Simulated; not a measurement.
# Sr2H2Br2Be2Li2Sb2, PBE: a self-consistent calculation at fixed positions

Program: an electronic-structure code (development build), plane waves with its own PAW datasets. The cell is a stack of two films. It was generated, and needn't be a real material.

## Input

Lengths are in Å, energies in eV and positions fractional. Keys for the starting density, mixing and convergence are left out.

```yaml
crystal:
  lattice:
    - [6.811559, -0.122942, 0.068128]
    - [0.073683, -4.193734, 0.134643]
    - [0.080315, -0.264844, 7.802566]
  atoms:
    - { symbol: Sr, position: [0.005607, 0.070251, 0.411281] }
    - { symbol: Sr, position: [0.717853, 0.62285, 0.144686] }
    - { symbol: H, position: [0.875105, 0.584926, 0.384609] }
    - { symbol: H, position: [0.832793, 0.059102, 0.12535] }
    - { symbol: Br, position: [0.52123, 0.136128, 0.388494] }
    - { symbol: Br, position: [0.177722, 0.576691, 0.124452] }
    - { symbol: Be, position: [0.650033, 0.597828, 0.627953] }
    - { symbol: Be, position: [0.20412, 0.045783, 0.742654] }
    - { symbol: Li, position: [0.879007, 0.653514, 0.881274] }
    - { symbol: Li, position: [0.376378, 0.575239, 0.882823] }
    - { symbol: Sb, position: [0.098042, 0.637605, 0.635453] }
    - { symbol: Sb, position: [0.629492, 0.148473, 0.725756] }
kpoints:
  mp_grid: { grid: [3, 4, 3], shift: [0.0, 0.5, 0.5] }
magnetization:
  spin_polarized: false
scf:
  occupations: { method: fermi_dirac }
  lower_state_search: "off"
hamiltonian:
  pseudopotentials: { kind: paw }
  xc: pbe
basis:
  ecutwfc: 420
```

## Result

- Free energy: -26249.8330 eV per cell, -2187.4861 eV per atom (its zero depends on the PAW datasets)
- Energy extrapolated to zero smearing: -26249.8255 eV per cell
- Valence electrons: 76
- k-points at the start of the run: 18
- Spin: not polarised

Electrons near each atom are the smooth valence density's integral over a sphere (radii in Å: Sr 1.40, H 0.66, Br 1.40, Be 1.31, Li 1.40, Sb 1.40). The spheres may overlap, only waves up to 11 Å⁻¹ are summed, and the values aren't ionic charges.

| Atom | Electrons |
|---|---|
| Sr 1 | 8.31 |
| Sr 2 | 8.20 |
| H 3 | 0.69 |
| H 4 | 0.69 |
| Br 5 | 6.18 |
| Br 6 | 6.14 |
| Be 7 | 2.04 |
| Be 8 | 1.85 |
| Li 9 | 2.99 |
| Li 10 | 2.97 |
| Sb 11 | 13.59 |
| Sb 12 | 13.43 |

Long-wave Fourier components of the smooth valence density, as its integral over the cell times exp(-iG·r), in electrons:

| h k l | d, Å | Re | Im |
|---|---|---|---|
| 0 0 1 | 7.789 | -10.8 | 9.25 |
| 1 0 0 | 6.807 | 5.92 | 6.49 |
| 1 0 1 | 5.173 | -5.79 | 0.80 |
| 1 0 -1 | 5.079 | -7.24 | 6.22 |
| 0 1 0 | 4.185 | -3.36 | 3.09 |
| 0 0 2 | 3.894 | -10.5 | -11.2 |
| 0 1 1 | 3.791 | -7.02 | 5.68 |
| 1 1 0 | 3.621 | 0.83 | 20.0 |
| 0 1 -1 | 3.590 | -9.70 | 4.56 |
| 1 -1 0 | 3.511 | -14.1 | -5.82 |
| 1 0 2 | 3.408 | 6.05 | -11.5 |
| 2 0 0 | 3.404 | 3.15 | -20.8 |
| 1 1 1 | 3.371 | -19.3 | -4.40 |
| 1 0 -2 | 3.354 | 8.59 | -2.15 |

This state isn't known to be the ground state.
